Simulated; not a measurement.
# MgLiSnAg, r2SCAN: a self-consistent calculation at fixed positions

Program: an electronic-structure code (development build), plane waves with its own PAW datasets. The cell is a known structure type with other elements put in, at an estimated volume, with no exact symmetry. It was generated, and needn't be a real material.

## Input

Lengths are in Å, energies in eV and positions fractional. Keys for the starting density, mixing and convergence are left out.

```yaml
crystal:
  lattice:
    - [-0.00360652, 3.33498974, 3.15425227]
    - [3.15206185, 0.09151427, 3.05913247]
    - [3.24480586, 3.33261297, -0.00122875]
  atoms:
    - { symbol: Mg, position: [0.475856, 0.455064, 0.536729] }
    - { symbol: Li, position: [0.697044, 0.766385, 0.775025] }
    - { symbol: Sn, position: [0.9588, 0.062496, 0.959466] }
    - { symbol: Ag, position: [0.195125, 0.251561, 0.278052] }
kpoints:
  mp_grid: { grid: [5, 5, 5], shift: [0.0, 0.0, 0.0] }
magnetization:
  spin_polarized: false
scf:
  occupations: { method: gaussian, width: 0.1786 }
  lower_state_search: "off"
hamiltonian:
  pseudopotentials: { kind: paw }
  xc: r2scan
basis:
  ecutwfc: 500
```

## Result

- Free energy: -15774.3531 eV per cell, -3943.5883 eV per atom (its zero depends on the PAW datasets)
- Energy extrapolated to zero smearing: -15774.3486 eV per cell
- Valence electrons: 46
- k-points at the start of the run: 63
- Spin: not polarised

Electrons near each atom are the smooth valence density's integral over a sphere (radii in Å: Mg 1.40, Li 1.40, Sn 1.40, Ag 1.40). The spheres may overlap, only waves up to 11 Å⁻¹ are summed, and the values aren't ionic charges.

| Atom | Electrons |
|---|---|
| Mg 1 | 9.06 |
| Li 2 | 2.97 |
| Sn 3 | 12.53 |
| Ag 4 | 18.34 |

Long-wave Fourier components of the smooth valence density, as its integral over the cell times exp(-iG·r), in electrons:

| h k l | d, Å | Re | Im |
|---|---|---|---|
| 1 0 0 | 3.731 | 5.93 | -10.3 |
| 0 0 1 | 3.725 | -0.36 | -7.94 |
| 1 1 1 | 3.720 | -0.11 | 11.8 |
| 0 1 0 | 3.583 | 1.44 | -17.9 |
| 1 0 1 | 3.286 | -0.14 | 1.17 |
| 0 1 1 | 3.198 | 1.00 | 2.14 |
| 1 1 0 | 3.105 | 0.81 | -2.80 |
| 1 1 2 | 2.325 | 23.6 | 1.78 |
| 2 1 1 | 2.292 | 21.5 | 9.78 |
| 1 0 -1 | 2.263 | 21.5 | 7.90 |
| 1 -1 0 | 2.260 | 21.4 | 6.86 |
| 0 1 -1 | 2.224 | 20.9 | 1.12 |
| 1 2 1 | 2.194 | 21.7 | 2.62 |
| 2 1 2 | 1.992 | 0.74 | -4.03 |

This state isn't known to be the ground state.
